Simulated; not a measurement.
# Au6La2, r2SCAN: a self-consistent calculation at fixed positions

Program: an electronic-structure code (development build), plane waves with its own PAW datasets. The cell is a known structure type with other elements put in, then strained and with its atoms displaced. It was generated, and needn't be a real material.

## Input

Lengths are in Å, energies in eV and positions fractional. Keys for the starting density, mixing and convergence are left out.

```yaml
crystal:
  lattice:
    - [3.815954, -0.027601, -0.021867]
    - [1.989939, -11.504006, 0.202664]
    - [0.021926, 0.072121, -3.892205]
  atoms:
    - { symbol: Au, position: [0.947178, 0.863013, 0.247068] }
    - { symbol: Au, position: [0.835347, 0.138156, 0.778352] }
    - { symbol: La, position: [0.154383, 0.656692, 0.741103] }
    - { symbol: La, position: [0.767197, 0.3284, 0.273711] }
    - { symbol: Au, position: [0.38236, 0.135503, 0.220875] }
    - { symbol: Au, position: [0.490561, 0.850353, 0.709193] }
    - { symbol: Au, position: [0.204503, 0.4041, 0.756828] }
    - { symbol: Au, position: [0.615338, 0.587441, 0.231438] }
kpoints:
  mp_grid: { grid: [5, 2, 5], shift: [0.5, 0.5, 0.5] }
magnetization:
  spin_polarized: false
scf:
  occupations: { method: fermi_dirac }
  lower_state_search: "off"
hamiltonian:
  pseudopotentials: { kind: paw }
  xc: r2scan
basis:
  ecutwfc: 500
```

## Result

- Free energy: -91511.3734 eV per cell, -11438.9217 eV per atom (its zero depends on the PAW datasets)
- Energy extrapolated to zero smearing: -91511.3006 eV per cell
- Valence electrons: 136
- k-points at the start of the run: 25
- Spin: not polarised

Electrons near each atom are the smooth valence density's integral over a sphere (radii in Å: Au 1.40, La 1.40). The spheres may overlap, only waves up to 11 Å⁻¹ are summed, and the values aren't ionic charges.

| Atom | Electrons |
|---|---|
| Au 1 | 17.94 |
| Au 2 | 18.03 |
| La 3 | 8.52 |
| La 4 | 8.48 |
| Au 5 | 18.03 |
| Au 6 | 17.99 |
| Au 7 | 18.11 |
| Au 8 | 18.15 |

Long-wave Fourier components of the smooth valence density, as its integral over the cell times exp(-iG·r), in electrons:

| h k l | d, Å | Re | Im |
|---|---|---|---|
| 0 1 0 | 11.483 | 5.58 | -0.37 |
| 0 2 0 | 5.742 | -6.64 | -0.59 |
| 0 0 1 | 3.890 | 2.81 | -0.32 |
| 0 3 0 | 3.828 | -33.3 | -1.14 |
| 1 1 0 | 3.773 | -2.47 | 2.57 |
| 1 0 0 | 3.755 | -6.62 | 3.03 |
| 0 1 -1 | 3.727 | -5.41 | -3.98 |
| 0 1 1 | 3.643 | 5.56 | -6.74 |
| 1 2 0 | 3.435 | 8.25 | 10.0 |
| 1 -1 0 | 3.395 | 6.44 | 10.9 |
| 0 2 -1 | 3.278 | 15.7 | -5.74 |
| 0 2 1 | 3.166 | -12.4 | -10.8 |
| 1 3 0 | 2.956 | -12.8 | -13.4 |
| 1 -2 0 | 2.914 | -11.7 | -13.8 |

This state isn't known to be the ground state.
